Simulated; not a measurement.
# Rh2LaZn2, PBEsol: a self-consistent calculation at fixed positions

Program: an electronic-structure code (development build), plane waves with its own PAW datasets. The cell is a known structure type with other elements put in, at an estimated volume. It was generated, and needn't be a real material.

## Input

Lengths are in Å, energies in eV and positions fractional. Keys for the starting density, mixing and convergence are left out.

```yaml
crystal:
  lattice:
    - [0.0, 4.247059, 0.0]
    - [4.247059, 0.0, 0.0]
    - [2.12353, 2.12353, -5.449832]
  atoms:
    - { symbol: Rh, position: [0.75, 0.25, 0.5] }
    - { symbol: Rh, position: [0.25, 0.75, 0.5] }
    - { symbol: La, position: [0.0, 0.0, 0.0] }
    - { symbol: Zn, position: [0.378, 0.378, 0.244] }
    - { symbol: Zn, position: [0.622, 0.622, 0.756] }
kpoints:
  mp_grid: { grid: [5, 5, 4], shift: [0.0, 0.0, 0.0] }
magnetization:
  spin_polarized: false
scf:
  occupations: { method: fermi_dirac }
  lower_state_search: "off"
hamiltonian:
  pseudopotentials: { kind: paw }
  xc: pbesol
basis:
  ecutwfc: 420
```

## Result

- Free energy: -25402.4209 eV per cell, -5080.4842 eV per atom (its zero depends on the PAW datasets)
- Energy extrapolated to zero smearing: -25402.3617 eV per cell
- Valence electrons: 69
- k-points at the start of the run: 33
- Spin: not polarised

Electrons near each atom are the smooth valence density's integral over a sphere (radii in Å: Rh 1.40, La 1.40, Zn 1.40). The spheres may overlap, only waves up to 11 Å⁻¹ are summed, and the values aren't ionic charges.

| Atom | Electrons |
|---|---|
| Rh 1 | 16.18 |
| Rh 2 | 16.18 |
| La 3 | 8.12 |
| Zn 4 | 11.55 |
| Zn 5 | 11.55 |

Long-wave Fourier components of the smooth valence density, as its integral over the cell times exp(-iG·r), in electrons:

| h k l | d, Å | Re | Im |
|---|---|---|---|
| 0 0 1 | 5.450 | -20.9 | 0.00 |
| 0 1 1 | 3.957 | -8.02 | 0.00 |
| 1 0 1 | 3.957 | -8.02 | 0.00 |
| 0 1 0 | 3.957 | -8.03 | 0.00 |
| 1 0 0 | 3.957 | -8.03 | 0.00 |
| 1 1 1 | 3.003 | -0.55 | 0.00 |
| 1 -1 0 | 3.003 | -0.55 | 0.00 |
| 0 1 2 | 2.761 | 14.0 | 0.00 |
| 1 0 2 | 2.761 | 14.0 | 0.00 |
| 0 1 -1 | 2.761 | 14.0 | 0.00 |
| 1 0 -1 | 2.761 | 14.0 | 0.00 |
| 0 0 2 | 2.725 | 6.93 | 0.00 |
| 1 1 0 | 2.630 | 22.6 | 0.00 |
| 1 1 2 | 2.630 | 22.6 | 0.00 |

This state isn't known to be the ground state.
